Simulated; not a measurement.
# Be2K2F8Pb, a composed functional: a self-consistent calculation at fixed positions

Program: an electronic-structure code (development build), plane waves with its own PAW datasets. The cell is disordered. It was generated, and needn't be a real material.

## Input

Lengths are in Å, energies in eV and positions fractional. Keys for the starting density, mixing and convergence are left out.

```yaml
crystal:
  lattice:
    - [6.032167, -0.084741, -0.371456]
    - [-0.155279, 5.14514, -0.827695]
    - [-0.164287, 0.364305, 5.675725]
  atoms:
    - { symbol: Be, position: [0.539649, 0.55949, 0.849591] }
    - { symbol: Be, position: [0.247287, 0.318714, 0.949961] }
    - { symbol: K, position: [0.532134, 0.627032, 0.35479] }
    - { symbol: K, position: [0.940315, 0.135656, 0.337144] }
    - { symbol: F, position: [0.275753, 0.372541, 0.618236] }
    - { symbol: F, position: [0.094425, 0.606806, 0.286321] }
    - { symbol: Pb, position: [0.897417, 0.875703, 0.817599] }
    - { symbol: F, position: [0.607208, 0.074798, 0.630782] }
    - { symbol: F, position: [0.037938, 0.584738, 0.57151] }
    - { symbol: F, position: [0.494296, 0.965672, 0.027151] }
    - { symbol: F, position: [0.325163, 0.044866, 0.578255] }
    - { symbol: F, position: [0.25721, 0.734663, 0.772287] }
    - { symbol: F, position: [0.35992, 0.147996, 0.229288] }
kpoints:
  mp_grid: { grid: [3, 4, 3], shift: [0.5, 0.5, 0.0] }
magnetization:
  spin_polarized: false
scf:
  occupations: { method: fermi_dirac, width: 0.0137 }
  lower_state_search: "off"
hamiltonian:
  pseudopotentials: { kind: paw }
  xc: { exchange: r2scan, correlation: pbe }
basis:
  ecutwfc: 500
```

## Result

- Free energy: -21652.5849 eV per cell, -1665.5835 eV per atom (its zero depends on the PAW datasets)
- Energy extrapolated to zero smearing: -21652.5806 eV per cell
- Valence electrons: 92
- k-points at the start of the run: 18
- Spin: not polarised

Electrons near each atom are the smooth valence density's integral over a sphere (radii in Å: Be 1.31, K 1.40, F 0.96, Pb 1.40). The spheres may overlap, only waves up to 11 Å⁻¹ are summed, and the values aren't ionic charges.

| Atom | Electrons |
|---|---|
| Be 1 | 1.41 |
| Be 2 | 1.28 |
| K 3 | 7.89 |
| K 4 | 7.89 |
| F 5 | 6.70 |
| F 6 | 6.68 |
| Pb 7 | 11.94 |
| F 8 | 6.72 |
| F 9 | 6.77 |
| F 10 | 6.67 |
| F 11 | 6.66 |
| F 12 | 6.73 |
| F 13 | 6.68 |

Long-wave Fourier components of the smooth valence density, as its integral over the cell times exp(-iG·r), in electrons:

| h k l | d, Å | Re | Im |
|---|---|---|---|
| 1 0 0 | 6.014 | -0.90 | -15.3 |
| 0 0 1 | 5.639 | -16.0 | 7.23 |
| 0 1 0 | 5.186 | 12.5 | 7.48 |
| 1 0 -1 | 4.323 | -3.36 | 3.95 |
| 0 1 -1 | 4.018 | 18.0 | 0.09 |
| 1 -1 0 | 4.013 | -6.91 | 0.94 |
| 1 0 1 | 3.932 | -3.25 | 9.73 |
| 1 1 0 | 3.847 | -12.3 | 16.0 |
| 0 1 1 | 3.643 | 0.09 | 12.6 |
| 1 1 -1 | 3.395 | 17.0 | -2.98 |
| 1 -1 1 | 3.289 | 3.25 | -2.56 |
| 1 -1 -1 | 3.250 | 0.36 | 0.56 |
| 2 0 0 | 3.007 | 9.04 | 7.87 |
| 1 1 1 | 2.997 | -11.0 | -0.93 |

This state isn't known to be the ground state.
